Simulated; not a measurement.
# Na4Zn2B2O8, a composed functional: a self-consistent calculation at fixed positions

Program: an electronic-structure code (development build), plane waves with its own PAW datasets. The cell is a slab in vacuum. It was generated, and needn't be a real material.

## Input

Lengths are in Å, energies in eV and positions fractional. Keys for the starting density, mixing and convergence are left out.

```yaml
crystal:
  lattice:
    - [5.116634, 0.0, 0.0]
    - [0.070883, -5.246107, 0.0]
    - [0.0, 0.0, 22.80952798]
  atoms:
    - { symbol: Na, position: [0.94864, 0.742666, 0.53509365] }
    - { symbol: Na, position: [0.475118, 0.303534, 0.37753033] }
    - { symbol: Na, position: [0.990946, 0.200104, 0.45638314] }
    - { symbol: Na, position: [0.451619, 0.903363, 0.61433793] }
    - { symbol: Zn, position: [0.950121, 0.27688, 0.61427674] }
    - { symbol: Zn, position: [0.467297, 0.834153, 0.45917506] }
    - { symbol: B, position: [0.989399, 0.699674, 0.38020135] }
    - { symbol: B, position: [0.450484, 0.346139, 0.5333663] }
    - { symbol: O, position: [0.396871, 0.658161, 0.52744849] }
    - { symbol: O, position: [0.93853, 0.397944, 0.37265129] }
    - { symbol: O, position: [0.418551, 0.189335, 0.47328875] }
    - { symbol: O, position: [0.889491, 0.908793, 0.62734871] }
    - { symbol: O, position: [0.317675, 0.288537, 0.5905642] }
    - { symbol: O, position: [0.845408, 0.819708, 0.43865034] }
    - { symbol: O, position: [0.291386, 0.686919, 0.38990857] }
    - { symbol: O, position: [0.743284, 0.365449, 0.54180326] }
kpoints:
  mp_grid: { grid: [4, 4, 1], shift: [0.0, 0.5, 0.0] }
magnetization:
  spin_polarized: false
scf:
  occupations: { method: cold, width: 0.0228 }
  lower_state_search: "off"
hamiltonian:
  pseudopotentials: { kind: paw }
  xc:
    exchange: { pbe: { weight: 1.0, kappa: 0.479, mu: 0.1522 } }
    correlation: lda
efield:
  axis: 3
  dipole_correction: true
basis:
  ecutwfc: 420
```

## Result

- Free energy: -17453.0274 eV per cell, -1090.8142 eV per atom (its zero depends on the PAW datasets)
- Energy extrapolated to zero smearing: -17453.0264 eV per cell
- Valence electrons: 114
- k-points at the start of the run: 8
- Spin: not polarised

Electrons near each atom are the smooth valence density's integral over a sphere (radii in Å: Na 1.40, Zn 1.40, B 1.15, O 0.95). The spheres may overlap, only waves up to 11 Å⁻¹ are summed, and the values aren't ionic charges.

| Atom | Electrons |
|---|---|
| Na 1 | 8.47 |
| Na 2 | 8.34 |
| Na 3 | 8.57 |
| Na 4 | 8.41 |
| Zn 5 | 11.40 |
| Zn 6 | 12.06 |
| B 7 | 3.14 |
| B 8 | 3.97 |
| O 9 | 5.66 |
| O 10 | 5.55 |
| O 11 | 5.72 |
| O 12 | 5.47 |
| O 13 | 5.73 |
| O 14 | 5.65 |
| O 15 | 5.65 |
| O 16 | 5.70 |

Long-wave Fourier components of the smooth valence density, as its integral over the cell times exp(-iG·r), in electrons:

| h k l | d, Å | Re | Im |
|---|---|---|---|
| 0 0 1 | 22.809 | -97.0 | 1.35 |
| 0 0 2 | 11.405 | 54.9 | -1.73 |
| 0 0 3 | 7.603 | -8.79 | 0.44 |
| 0 0 4 | 5.702 | -20.9 | 2.65 |
| 0 1 0 | 5.246 | 2.01 | -3.77 |
| 1 0 0 | 5.116 | -0.72 | -0.73 |
| 0 1 1 | 5.113 | -0.53 | 9.17 |
| 0 1 -1 | 5.113 | -3.74 | -6.27 |
| 1 0 1 | 4.992 | -1.40 | 5.73 |
| 1 0 -1 | 4.992 | 5.53 | -4.20 |
| 0 1 2 | 4.766 | -1.22 | -4.19 |
| 0 1 -2 | 4.766 | 5.86 | 12.5 |
| 1 0 2 | 4.668 | -0.11 | -7.93 |
| 1 0 -2 | 4.668 | -9.88 | 6.73 |

This state isn't known to be the ground state.
